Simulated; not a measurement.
# PbBa2Sb2, a composed functional: a self-consistent calculation at fixed positions

Program: an electronic-structure code (development build), plane waves with its own PAW datasets. The cell is a slab in vacuum. It was generated, and needn't be a real material.

## Input

Lengths are in Å, energies in eV and positions fractional. Keys for the starting density, mixing and convergence are left out.

```yaml
crystal:
  lattice:
    - [4.814711, 0.0, 0.0]
    - [2.450261, -6.293876, 0.0]
    - [0.0, 0.0, 20.5518418]
  atoms:
    - { symbol: Pb, position: [0.935003, 0.826277, 0.51052867] }
    - { symbol: Ba, position: [0.437998, 0.510237, 0.57636282] }
    - { symbol: Ba, position: [0.127549, 0.252398, 0.41757042] }
    - { symbol: Sb, position: [0.452263, 0.63651, 0.41358824] }
    - { symbol: Sb, position: [0.197702, 0.095967, 0.58641176] }
kpoints:
  mp_grid: { grid: [4, 3, 1], shift: [0.0, 0.0, 0.0] }
magnetization:
  spin_polarized: false
scf:
  occupations: { method: gaussian, width: 0.0305 }
  lower_state_search: "off"
hamiltonian:
  pseudopotentials: { kind: paw }
  xc: { exchange: { pbe: 0.78, b88: 0.22 }, correlation: pbe }
efield:
  axis: 3
  dipole_correction: true
basis:
  ecutwfc: 420
```

## Result

- Free energy: -36805.0565 eV per cell, -7361.0113 eV per atom (its zero depends on the PAW datasets)
- Energy extrapolated to zero smearing: -36805.0565 eV per cell
- Valence electrons: 64
- k-points at the start of the run: 7
- Spin: not polarised

Electrons near each atom are the smooth valence density's integral over a sphere (radii in Å: Pb 1.40, Ba 1.40, Sb 1.40). The spheres may overlap, only waves up to 11 Å⁻¹ are summed, and the values aren't ionic charges.

| Atom | Electrons |
|---|---|
| Pb 1 | 12.04 |
| Ba 2 | 7.42 |
| Ba 3 | 7.35 |
| Sb 4 | 13.11 |
| Sb 5 | 13.07 |

Long-wave Fourier components of the smooth valence density, as its integral over the cell times exp(-iG·r), in electrons:

| h k l | d, Å | Re | Im |
|---|---|---|---|
| 0 0 1 | 20.552 | -56.2 | 0.58 |
| 0 0 2 | 10.276 | 36.1 | -1.37 |
| 0 0 3 | 6.851 | -11.7 | 2.36 |
| 0 1 0 | 6.294 | 0.17 | 6.22 |
| 0 1 1 | 6.018 | 3.92 | 0.55 |
| 0 1 -1 | 6.018 | -5.33 | -13.8 |
| 0 1 2 | 5.367 | -5.33 | -4.12 |
| 0 1 -2 | 5.367 | 9.48 | 19.5 |
| 0 0 4 | 5.138 | -8.58 | -3.35 |
| 0 1 3 | 4.635 | 3.67 | 3.72 |
| 0 1 -3 | 4.635 | -11.1 | -21.3 |
| 1 1 0 | 4.507 | 8.79 | -9.29 |
| 1 0 0 | 4.487 | 0.66 | -16.8 |
| 1 1 1 | 4.402 | -8.42 | 4.27 |

This state isn't known to be the ground state.
